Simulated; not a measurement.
# O2H2Ca, PBE: a self-consistent calculation at fixed positions

Program: an electronic-structure code (development build), plane waves with its own PAW datasets. The cell matches entry 1001769 of the Crystallography Open Database, at 1.011 times its volume per atom.

## Input

Lengths are in Å, energies in eV and positions fractional. Keys for the starting density, mixing and convergence are left out.

```yaml
crystal:
  lattice:
    - [3.6020288, 0.0, 0.0]
    - [-1.8010144, 3.11945329, 0.0]
    - [0.0, 0.0, 4.92882793]
  atoms:
    - { symbol: O, position: [0.3333, 0.6667, 0.7659] }
    - { symbol: O, position: [0.6667, 0.3333, 0.2341] }
    - { symbol: H, position: [0.3333, 0.6667, 0.5715] }
    - { symbol: H, position: [0.6667, 0.3333, 0.4285] }
    - { symbol: Ca, position: [0.0, 0.0, 0.0] }
kpoints:
  mp_grid: { grid: [6, 6, 4], shift: [0.0, 0.0, 0.5] }
magnetization:
  spin_polarized: false
scf:
  occupations: { method: fermi_dirac }
  lower_state_search: "off"
hamiltonian:
  pseudopotentials: { kind: paw }
  xc: pbe
basis:
  ecutwfc: 420
```

## Result

- Free energy: -2987.9532 eV per cell, -597.5906 eV per atom (its zero depends on the PAW datasets)
- Energy extrapolated to zero smearing: -2987.9532 eV per cell
- Valence electrons: 24
- k-points at the start of the run: 42
- Spin: not polarised

Electrons near each atom are the smooth valence density's integral over a sphere (radii in Å: O 0.95, H 0.66, Ca 1.40). The spheres may overlap, only waves up to 11 Å⁻¹ are summed, and the values aren't ionic charges.

| Atom | Electrons |
|---|---|
| O 1 | 5.86 |
| O 2 | 5.86 |
| H 3 | 1.08 |
| H 4 | 1.08 |
| Ca 5 | 8.57 |

Long-wave Fourier components of the smooth valence density, as its integral over the cell times exp(-iG·r), in electrons:

| h k l | d, Å | Re | Im |
|---|---|---|---|
| 0 0 1 | 4.929 | 7.49 | 0.00 |
| 0 1 0 | 3.119 | 0.62 | 0.00 |
| 1 0 0 | 3.119 | 0.62 | 0.00 |
| 1 -1 0 | 3.119 | 0.61 | 0.00 |
| 1 0 1 | 2.636 | 12.6 | 0.00 |
| 1 0 -1 | 2.636 | -2.47 | 0.00 |
| 0 1 1 | 2.636 | -2.47 | 0.00 |
| 0 1 -1 | 2.636 | 12.6 | 0.00 |
| 1 -1 1 | 2.636 | -2.47 | 0.00 |
| 1 -1 -1 | 2.636 | 12.6 | 0.00 |
| 0 0 2 | 2.464 | -2.58 | 0.00 |
| 0 1 2 | 1.934 | 5.55 | 0.00 |
| 0 1 -2 | 1.934 | 6.68 | 0.00 |
| 1 0 2 | 1.934 | 6.68 | 0.00 |

This state isn't known to be the ground state.
